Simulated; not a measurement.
# Mn2O6La2, PBE +U: a self-consistent calculation at fixed positions

Program: an electronic-structure code (development build), plane waves with its own PAW datasets. The cell is a known structure type with other elements put in, at an estimated volume. It was generated, and needn't be a real material.

## Input

Lengths are in Å, energies in eV and positions fractional. Keys for the starting density, mixing and convergence are left out.

```yaml
crystal:
  lattice:
    - [3.95712401, 0.0, 0.0]
    - [0.0, 3.95712401, 0.0]
    - [0.0, 0.0, 7.91424802]
  atoms:
    - { symbol: Mn, position: [0.0, 0.0, 0.0], spin: 4.0 }
    - { symbol: Mn, position: [0.0, 0.0, 0.5], spin: 4.0 }
    - { symbol: O, position: [0.5, 0.0, 0.0] }
    - { symbol: O, position: [0.5, 0.0, 0.5] }
    - { symbol: O, position: [0.0, 0.5, 0.0] }
    - { symbol: O, position: [0.0, 0.5, 0.5] }
    - { symbol: O, position: [0.0, 0.0, 0.25] }
    - { symbol: O, position: [0.0, 0.0, 0.75] }
    - { symbol: La, position: [0.5, 0.5, 0.25] }
    - { symbol: La, position: [0.5, 0.5, 0.75] }
kpoints:
  mp_grid: { grid: [5, 5, 3], shift: [0.0, 0.0, 0.5] }
magnetization:
  spin_polarized: true
scf:
  occupations: { method: fermi_dirac, width: 0.0149 }
hamiltonian:
  pseudopotentials: { kind: paw }
  xc: pbe
  hubbard:
    projectors: all-electron-ortho-atomic
    sites: [{ species: Mn, l: d, u_eff: 2.44 }]
basis:
  ecutwfc: 420
```

## Result

- Free energy: -23710.7687 eV per cell, -2371.0769 eV per atom (its zero depends on the PAW datasets)
- Energy extrapolated to zero smearing: -23710.7677 eV per cell
- Valence electrons: 88
- k-points at the start of the run: 12
- Spin: collinear
- Total spin moment of the cell: about 8.0 μB

Electrons near each atom are the smooth valence density's integral over a sphere (radii in Å: Mn 1.40, O 0.95, La 1.40). The spheres may overlap, only waves up to 11 Å⁻¹ are summed, and the values aren't ionic charges. The spin moments are the program's own, from other spheres that don't overlap.

| Atom | Electrons | Spin moment, μB |
|---|---|---|
| Mn 1 | 15.20 | 3.41 |
| Mn 2 | 15.20 | 3.41 |
| O 3 | 5.69 | 0.01 |
| O 4 | 5.69 | 0.01 |
| O 5 | 5.69 | 0.01 |
| O 6 | 5.69 | 0.01 |
| O 7 | 5.69 | 0.00 |
| O 8 | 5.69 | 0.00 |
| La 9 | 8.05 | 0.02 |
| La 10 | 8.05 | 0.02 |

Long-wave Fourier components of the smooth valence density, as its integral over the cell times exp(-iG·r), in electrons:

| h k l | d, Å | Re | Im |
|---|---|---|---|
| 0 0 2 | 3.957 | 22.2 | 0.00 |
| 0 1 0 | 3.957 | 22.2 | 0.00 |
| 1 0 0 | 3.957 | 22.2 | 0.00 |
| 0 1 2 | 2.798 | 18.1 | 0.00 |
| 0 1 -2 | 2.798 | 18.1 | 0.00 |
| 1 0 2 | 2.798 | 18.1 | 0.00 |
| 1 0 -2 | 2.798 | 18.1 | 0.00 |
| 1 1 0 | 2.798 | 18.1 | 0.00 |
| 1 -1 0 | 2.798 | 18.1 | 0.00 |
| 1 1 2 | 2.285 | -8.97 | 0.00 |
| 1 1 -2 | 2.285 | -8.97 | 0.00 |
| 1 -1 2 | 2.285 | -8.97 | 0.00 |
| 1 -1 -2 | 2.285 | -8.97 | 0.00 |
| 0 0 4 | 1.979 | 35.4 | 0.00 |

This state isn't known to be the ground state.
